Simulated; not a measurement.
# Eu2As2Ag2, r2SCAN: a self-consistent calculation at fixed positions

Program: an electronic-structure code (development build), plane waves with its own PAW datasets. The cell is strained, with displaced atoms. It was generated, and needn't be a real material.

## Input

Lengths are in Å, energies in eV and positions fractional. Keys for the starting density, mixing and convergence are left out.

```yaml
crystal:
  lattice:
    - [2.218589, 3.845875, -0.001102]
    - [-2.226296, 3.850325, 0.000796]
    - [-0.003408, -0.000317, 7.972298]
  atoms:
    - { symbol: Eu, position: [0.041445, 0.998405, 0.003741] }
    - { symbol: Eu, position: [0.954867, 0.026347, 0.478458] }
    - { symbol: As, position: [0.396289, 0.295649, 0.270797] }
    - { symbol: As, position: [0.667385, 0.704306, 0.794193] }
    - { symbol: Ag, position: [0.350558, 0.355195, 0.751417] }
    - { symbol: Ag, position: [0.708734, 0.632374, 0.280459] }
kpoints:
  mp_grid: { grid: [5, 5, 3], shift: [0.0, 0.0, 0.5] }
magnetization:
  spin_polarized: false
scf:
  occupations: { method: fermi_dirac }
  lower_state_search: standard
hamiltonian:
  pseudopotentials: { kind: paw }
  xc: r2scan
basis:
  ecutwfc: 500
```

## Result

- Free energy: -42487.0419 eV per cell, -7081.1737 eV per atom (its zero depends on the PAW datasets)
- Energy extrapolated to zero smearing: -42486.8787 eV per cell
- Valence electrons: 102
- k-points at the start of the run: 38
- Spin: not polarised

Electrons near each atom are the smooth valence density's integral over a sphere (radii in Å: Eu 1.40, As 1.40, Ag 1.40). The spheres may overlap, only waves up to 11 Å⁻¹ are summed, and the values aren't ionic charges.

| Atom | Electrons |
|---|---|
| Eu 1 | 14.73 |
| Eu 2 | 14.82 |
| As 3 | 14.33 |
| As 4 | 14.22 |
| Ag 5 | 18.22 |
| Ag 6 | 18.33 |

Long-wave Fourier components of the smooth valence density, as its integral over the cell times exp(-iG·r), in electrons:

| h k l | d, Å | Re | Im |
|---|---|---|---|
| 0 0 1 | 7.972 | -1.08 | -2.51 |
| 0 0 2 | 3.986 | -26.8 | 17.8 |
| 0 1 0 | 3.852 | -2.39 | -2.58 |
| 1 1 0 | 3.848 | -1.41 | 2.78 |
| 1 0 0 | 3.846 | -5.12 | 5.69 |
| 0 1 1 | 3.470 | 1.53 | 3.16 |
| 0 1 -1 | 3.468 | 1.46 | 5.11 |
| 1 1 -1 | 3.466 | 6.40 | -3.56 |
| 1 1 1 | 3.465 | -7.14 | -6.75 |
| 1 0 -1 | 3.465 | -8.46 | -2.03 |
| 1 0 1 | 3.463 | 9.27 | -7.89 |
| 0 1 2 | 2.771 | 31.9 | -2.29 |
| 0 1 -2 | 2.769 | 42.2 | 4.28 |
| 1 0 -2 | 2.769 | 45.8 | 1.46 |

This state isn't known to be the ground state.
